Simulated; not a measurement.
# SmO6C3H3, a composed functional: a self-consistent calculation at fixed positions

Program: an electronic-structure code (development build), plane waves with its own PAW datasets. The cell is strained, with displaced atoms. It was generated, and needn't be a real material.

## Input

Lengths are in Å, energies in eV and positions fractional. Keys for the starting density, mixing and convergence are left out.

```yaml
crystal:
  lattice:
    - [5.296297, 3.057637, 1.346607]
    - [-5.296503, 3.057976, 1.346651]
    - [0.00019, -6.115786, 1.346999]
  atoms:
    - { symbol: Sm, position: [0.857504, 0.860938, 0.856664] }
    - { symbol: O, position: [0.950653, 0.55815, 0.957776] }
    - { symbol: O, position: [0.950718, 0.951224, 0.550598] }
    - { symbol: O, position: [0.569964, 0.966316, 0.968655] }
    - { symbol: O, position: [0.246494, 0.507157, 0.238011] }
    - { symbol: O, position: [0.265255, 0.25892, 0.513917] }
    - { symbol: O, position: [0.523993, 0.261806, 0.252496] }
    - { symbol: C, position: [0.228938, 0.688783, 0.225777] }
    - { symbol: C, position: [0.231477, 0.239027, 0.69576] }
    - { symbol: C, position: [0.699634, 0.23864, 0.234231] }
    - { symbol: H, position: [0.462744, 0.971753, 0.46348] }
    - { symbol: H, position: [0.459158, 0.459182, 0.977527] }
    - { symbol: H, position: [0.982326, 0.46533, 0.464201] }
kpoints:
  mp_grid: { grid: [5, 5, 5], shift: [0.0, 0.0, 0.0] }
magnetization:
  spin_polarized: false
scf:
  occupations: { method: fermi_dirac }
  lower_state_search: standard
hamiltonian:
  pseudopotentials: { kind: paw }
  xc: { exchange: r2scan, correlation: pbesol }
basis:
  ecutwfc: 500
```

## Result

- Free energy: -12492.9513 eV per cell, -960.9963 eV per atom (its zero depends on the PAW datasets)
- Energy extrapolated to zero smearing: -12492.8173 eV per cell
- Valence electrons: 67
- k-points at the start of the run: 63
- Spin: not polarised

Electrons near each atom are the smooth valence density's integral over a sphere (radii in Å: Sm 1.40, O 0.95, C 1.06, H 0.66). The spheres may overlap, only waves up to 11 Å⁻¹ are summed, and the values aren't ionic charges.

| Atom | Electrons |
|---|---|
| Sm 1 | 13.42 |
| O 2 | 6.00 |
| O 3 | 5.96 |
| O 4 | 6.04 |
| O 5 | 6.09 |
| O 6 | 5.97 |
| O 7 | 6.09 |
| C 8 | 5.77 |
| C 9 | 5.38 |
| C 10 | 5.91 |
| H 11 | 0.94 |
| H 12 | 0.95 |
| H 13 | 0.95 |

Long-wave Fourier components of the smooth valence density, as its integral over the cell times exp(-iG·r), in electrons:

| h k l | d, Å | Re | Im |
|---|---|---|---|
| 0 1 -1 | 5.296 | 9.94 | -0.52 |
| 1 -1 0 | 5.296 | 10.2 | 0.16 |
| 1 0 -1 | 5.296 | 10.1 | -0.05 |
| 0 0 1 | 3.698 | 5.68 | -0.57 |
| 0 1 0 | 3.697 | 4.54 | -0.48 |
| 1 0 0 | 3.697 | 5.17 | 1.05 |
| 1 -2 1 | 3.058 | -5.20 | -1.53 |
| 1 1 -2 | 3.058 | -6.66 | -1.30 |
| 2 -1 -1 | 3.058 | -4.37 | 1.62 |
| 1 -1 1 | 3.032 | -9.43 | 14.7 |
| 1 -1 -1 | 3.032 | -9.42 | -13.4 |
| 1 1 -1 | 3.032 | -8.84 | 13.9 |
| 0 2 -2 | 2.648 | 17.0 | -0.22 |
| 2 -2 0 | 2.648 | 16.4 | 0.25 |

This state isn't known to be the ground state.
